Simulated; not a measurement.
# La2Ni2ONP2, PBE +U: a self-consistent calculation at fixed positions

Program: an electronic-structure code (development build), plane waves with its own PAW datasets. The cell is a crystal's, with a point defect. It was generated, and needn't be a real material.

## Input

Lengths are in Å, energies in eV and positions fractional. Keys for the starting density, mixing and convergence are left out.

```yaml
crystal:
  lattice:
    - [4.254888, -0.105187, 0.051762]
    - [-0.105187, 4.06723, -0.054918]
    - [0.103624, -0.109941, 8.015578]
  atoms:
    - { symbol: La, position: [0.256187, 0.251451, 0.139753] }
    - { symbol: La, position: [0.765852, 0.761483, 0.847716] }
    - { symbol: Ni, position: [0.72843, 0.2743, 0.504446] }
    - { symbol: Ni, position: [0.248576, 0.76355, 0.521679] }
    - { symbol: O, position: [0.751758, 0.23883, 0.009601] }
    - { symbol: "N", position: [0.243183, 0.742656, 0.012022] }
    - { symbol: P, position: [0.243548, 0.265357, 0.617203] }
    - { symbol: P, position: [0.732956, 0.744557, 0.382086] }
kpoints:
  mp_grid: { grid: [4, 5, 3], shift: [0.0, 0.5, 0.5] }
magnetization:
  spin_polarized: true
scf:
  occupations: { method: fermi_dirac }
hamiltonian:
  pseudopotentials: { kind: paw }
  xc: pbe
  hubbard:
    projectors: all-electron-ortho-atomic
    sites: [{ species: Ni, l: d, u_eff: 5.36 }]
total_charge: -2
basis:
  ecutwfc: 420
```

## Result

- Free energy: -26623.0781 eV per cell, -3327.8848 eV per atom (its zero depends on the PAW datasets)
- Energy extrapolated to zero smearing: -26623.0350 eV per cell
- Valence electrons: 81
- k-points at the start of the run: 31
- Spin: collinear, with every site's spin moment under 0.01 μB

Electrons near each atom are the smooth valence density's integral over a sphere (radii in Å: La 1.40, Ni 1.38, O 0.95, N 1.02, P 1.39). The spheres may overlap, only waves up to 11 Å⁻¹ are summed, and the values aren't ionic charges.

| Atom | Electrons |
|---|---|
| La 1 | 8.59 |
| La 2 | 8.40 |
| Ni 3 | 18.18 |
| Ni 4 | 18.21 |
| O 5 | 5.74 |
| N 6 | 4.94 |
| P 7 | 5.00 |
| P 8 | 4.79 |

Long-wave Fourier components of the smooth valence density, as its integral over the cell times exp(-iG·r), in electrons:

| h k l | d, Å | Re | Im |
|---|---|---|---|
| 0 0 1 | 8.012 | -18.8 | 2.52 |
| 1 0 0 | 4.250 | -1.53 | 0.69 |
| 0 1 0 | 4.062 | -0.87 | -0.80 |
| 0 0 2 | 4.006 | 36.8 | -6.55 |
| 1 0 1 | 3.792 | -1.23 | 1.42 |
| 1 0 -1 | 3.717 | 6.00 | -0.26 |
| 0 1 -1 | 3.662 | 8.37 | -1.63 |
| 0 1 1 | 3.585 | -5.02 | -0.94 |
| 1 -1 0 | 3.013 | -23.2 | -4.70 |
| 1 0 2 | 2.951 | -15.6 | 1.08 |
| 0 1 -2 | 2.891 | 6.84 | -2.13 |
| 1 0 -2 | 2.881 | 11.7 | 0.50 |
| 1 1 0 | 2.866 | 24.0 | -0.02 |
| 1 -1 1 | 2.855 | 20.7 | 3.57 |

This state isn't known to be the ground state.
